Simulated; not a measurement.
# Al2Th, LDA: a self-consistent calculation at fixed positions

Program: an electronic-structure code (development build), plane waves with its own PAW datasets. The cell is strained, with displaced atoms. It was generated, and needn't be a real material.

## Input

Lengths are in Å, energies in eV and positions fractional. Keys for the starting density, mixing and convergence are left out.

```yaml
crystal:
  lattice:
    - [4.289225, -0.040381, -0.009147]
    - [-2.179584, 3.70685, 0.028045]
    - [-0.008676, 0.025707, 4.304713]
  atoms:
    - { symbol: Al, position: [0.332568, 0.679204, 0.491859] }
    - { symbol: Al, position: [0.654455, 0.316858, 0.502094] }
    - { symbol: Th, position: [0.005714, 0.001821, 0.995996] }
kpoints:
  mp_grid: { grid: [5, 5, 4], shift: [0.5, 0.0, 0.5] }
magnetization:
  spin_polarized: false
scf:
  occupations: { method: fermi_dirac }
  lower_state_search: "off"
hamiltonian:
  pseudopotentials: { kind: paw }
  xc: lda
basis:
  ecutwfc: 420
```

## Result

- Free energy: -13899.2398 eV per cell, -4633.0799 eV per atom (its zero depends on the PAW datasets)
- Energy extrapolated to zero smearing: -13899.2305 eV per cell
- Valence electrons: 18
- k-points at the start of the run: 50
- Spin: not polarised

Electrons near each atom are the smooth valence density's integral over a sphere (radii in Å: Al 1.40, Th 1.40). The spheres may overlap, only waves up to 11 Å⁻¹ are summed, and the values aren't ionic charges.

| Atom | Electrons |
|---|---|
| Al 1 | 2.37 |
| Al 2 | 2.38 |
| Th 3 | 8.50 |

Long-wave Fourier components of the smooth valence density, as the integral over the cell of the density times exp(-iG·r), in electrons:

| h k l | d, Å | Re | Im |
|---|---|---|---|
| 0 0 1 | 4.304 | 3.82 | 0.12 |
| 1 -1 0 | 3.738 | 4.29 | -0.17 |
| 0 1 0 | 3.686 | 4.52 | -0.07 |
| 1 0 0 | 3.677 | 4.24 | -0.24 |
| 1 -1 -1 | 2.836 | 3.72 | -0.16 |
| 0 1 1 | 2.817 | 3.57 | 0.06 |
| 1 -1 1 | 2.809 | 3.66 | 0.03 |
| 1 0 1 | 2.800 | 3.57 | -0.01 |
| 1 0 -1 | 2.792 | 3.58 | -0.18 |
| 0 1 -1 | 2.783 | 3.39 | -0.11 |
| 0 0 2 | 2.152 | 1.34 | 0.07 |
| 1 -2 0 | 2.150 | 1.29 | -0.02 |
| 2 -1 0 | 2.144 | 1.28 | -0.10 |
| 1 1 0 | 2.115 | 1.15 | -0.08 |

This state isn't known to be the ground state.
